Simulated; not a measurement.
# Pt4P2S8Au2, a composed functional: a self-consistent calculation at fixed positions

Program: an electronic-structure code (development build), plane waves with its own PAW datasets. The cell is a known structure type with other elements put in, then strained and with its atoms displaced. It was generated, and needn't be a real material.

## Input

Lengths are in Å, energies in eV and positions fractional. Keys for the starting density, mixing and convergence are left out.

```yaml
crystal:
  lattice:
    - [5.933077, -0.006718, -0.007569]
    - [-0.006955, 6.12567, 0.028442]
    - [-0.415308, 0.040301, 8.62804]
  atoms:
    - { symbol: Pt, position: [0.449285, 0.262132, 0.825112] }
    - { symbol: Pt, position: [0.550661, 0.758216, 0.161744] }
    - { symbol: P, position: [0.260653, 0.245755, 0.275872] }
    - { symbol: P, position: [0.733879, 0.746917, 0.716667] }
    - { symbol: S, position: [0.303446, 0.260086, 0.49448] }
    - { symbol: S, position: [0.700712, 0.751632, 0.500929] }
    - { symbol: S, position: [0.901392, 0.003199, 0.762225] }
    - { symbol: S, position: [0.100018, 0.495483, 0.233184] }
    - { symbol: S, position: [0.10453, 0.998518, 0.220449] }
    - { symbol: S, position: [0.895248, 0.498174, 0.758815] }
    - { symbol: Au, position: [0.011689, 0.504137, 0.005223] }
    - { symbol: Au, position: [0.005793, 0.997539, 0.995971] }
    - { symbol: Pt, position: [0.812161, 0.245957, 0.471358] }
    - { symbol: Pt, position: [0.21025, 0.746724, 0.542984] }
    - { symbol: S, position: [0.531254, 0.252513, 0.185116] }
    - { symbol: S, position: [0.483641, 0.745286, 0.833958] }
kpoints:
  mp_grid: { grid: [3, 3, 2], shift: [0.5, 0.5, 0.5] }
magnetization:
  spin_polarized: false
scf:
  occupations: { method: fermi_dirac, width: 0.0978 }
  lower_state_search: "off"
hamiltonian:
  pseudopotentials: { kind: paw }
  xc:
    exchange: { pbe: { weight: 1.0, kappa: 1.104, mu: 0.183 } }
    correlation: { pbe: { weight: 1.0, beta: 0.0573 } }
basis:
  ecutwfc: 420
```

## Result

- Free energy: -84777.8193 eV per cell, -5298.6137 eV per atom (its zero depends on the PAW datasets)
- Energy extrapolated to zero smearing: -84777.6100 eV per cell
- Valence electrons: 168
- k-points at the start of the run: 9
- Spin: not polarised

Electrons near each atom are the smooth valence density's integral over a sphere (radii in Å: Pt 1.40, P 1.39, S 1.32, Au 1.40). The spheres may overlap, only waves up to 11 Å⁻¹ are summed, and the values aren't ionic charges.

| Atom | Electrons |
|---|---|
| Pt 1 | 16.53 |
| Pt 2 | 16.53 |
| P 3 | 7.19 |
| P 4 | 7.09 |
| S 5 | 5.51 |
| S 6 | 5.56 |
| S 7 | 6.01 |
| S 8 | 6.25 |
| S 9 | 6.29 |
| S 10 | 5.92 |
| Au 11 | 18.33 |
| Au 12 | 18.48 |
| Pt 13 | 16.53 |
| Pt 14 | 16.51 |
| S 15 | 5.60 |
| S 16 | 5.58 |

Long-wave Fourier components of the smooth valence density, as its integral over the cell times exp(-iG·r), in electrons:

| h k l | d, Å | Re | Im |
|---|---|---|---|
| 0 0 1 | 8.627 | 14.0 | 1.62 |
| 0 1 0 | 6.125 | -0.77 | 0.46 |
| 1 0 0 | 5.926 | 15.3 | -2.09 |
| 0 1 1 | 5.016 | 4.91 | 1.26 |
| 1 0 -1 | 5.001 | 10.5 | -0.99 |
| 0 1 -1 | 4.973 | -4.15 | 3.33 |
| 1 0 1 | 4.776 | 7.28 | -2.04 |
| 0 0 2 | 4.314 | 22.5 | -4.39 |
| 1 -1 0 | 4.263 | -4.80 | 3.07 |
| 1 1 0 | 4.255 | 6.19 | 0.18 |
| 1 -1 -1 | 3.887 | 3.71 | -2.57 |
| 1 1 -1 | 3.861 | -2.93 | -2.50 |
| 1 1 1 | 3.773 | -35.9 | 4.15 |
| 1 -1 1 | 3.760 | 36.5 | 0.25 |

This state isn't known to be the ground state.
